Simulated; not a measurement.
# Mg2F4, a composed functional: a self-consistent calculation at fixed positions

Program: an electronic-structure code (development build), plane waves with its own PAW datasets. The cell is strained, with displaced atoms. It was generated, and needn't be a real material.

## Input

Lengths are in Å, energies in eV and positions fractional. Keys for the starting density, mixing and convergence are left out.

```yaml
crystal:
  lattice:
    - [4.558622, -0.032884, 0.009183]
    - [-0.032884, 4.744014, 0.011536]
    - [0.006063, 0.007616, 3.078396]
  atoms:
    - { symbol: Mg, position: [0.99877, 0.979884, 0.011517] }
    - { symbol: Mg, position: [0.499628, 0.504326, 0.53472] }
    - { symbol: F, position: [0.299875, 0.300832, 0.01426] }
    - { symbol: F, position: [0.221212, 0.79123, 0.502077] }
    - { symbol: F, position: [0.700686, 0.715207, 0.029269] }
    - { symbol: F, position: [0.790215, 0.184309, 0.524117] }
kpoints:
  mp_grid: { grid: [3, 3, 4], shift: [0, 0, 0] }
magnetization:
  spin_polarized: false
scf:
  occupations: { method: fermi_dirac }
hamiltonian:
  pseudopotentials: { kind: paw }
  xc:
    exchange: pbe
    correlation: pbe
    exx: { coeff: 0.131, omega: 0.109 }
basis:
  ecutwfc: 420
```

## Result

The hybrid ran on the mesh above. Its free energy and density were then corrected to a 4×4×6 mesh, by adding the change that a PBE run showed between the two meshes.

- Free energy: -7090.9598 eV per cell, -1181.8266 eV per atom (its zero depends on the PAW datasets)
- Valence electrons: 48
- k-points at the start of the run: 19
- Spin: not polarised

Electrons near each atom are the smooth valence density's integral over a sphere (radii in Å: Mg 1.40, F 0.96). The spheres may overlap, only waves up to 11 Å⁻¹ are summed, and the values aren't ionic charges.

| Atom | Electrons |
|---|---|
| Mg 1 | 9.84 |
| Mg 2 | 9.84 |
| F 3 | 6.79 |
| F 4 | 6.80 |
| F 5 | 6.82 |
| F 6 | 6.78 |

Long-wave Fourier components of the smooth valence density, as its integral over the cell times exp(-iG·r), in electrons:

| h k l | d, Å | Re | Im |
|---|---|---|---|
| 0 1 0 | 4.744 | 0.76 | 1.74 |
| 1 0 0 | 4.558 | -1.18 | -0.05 |
| 1 -1 0 | 3.310 | 16.4 | 1.05 |
| 1 1 0 | 3.264 | 16.3 | 1.80 |
| 0 0 1 | 3.078 | 0.10 | 0.42 |
| 0 1 1 | 2.588 | 8.21 | -0.82 |
| 0 1 -1 | 2.576 | 5.91 | 1.67 |
| 1 0 1 | 2.556 | 7.62 | -1.12 |
| 1 0 -1 | 2.546 | 8.04 | 1.46 |
| 0 2 0 | 2.372 | -2.88 | 0.94 |
| 2 0 0 | 2.279 | -3.20 | 0.77 |
| 1 -1 -1 | 2.255 | 17.2 | -0.40 |
| 1 -1 1 | 2.254 | 16.3 | -2.25 |
| 1 1 1 | 2.247 | -16.6 | 3.73 |

This state isn't known to be the ground state.
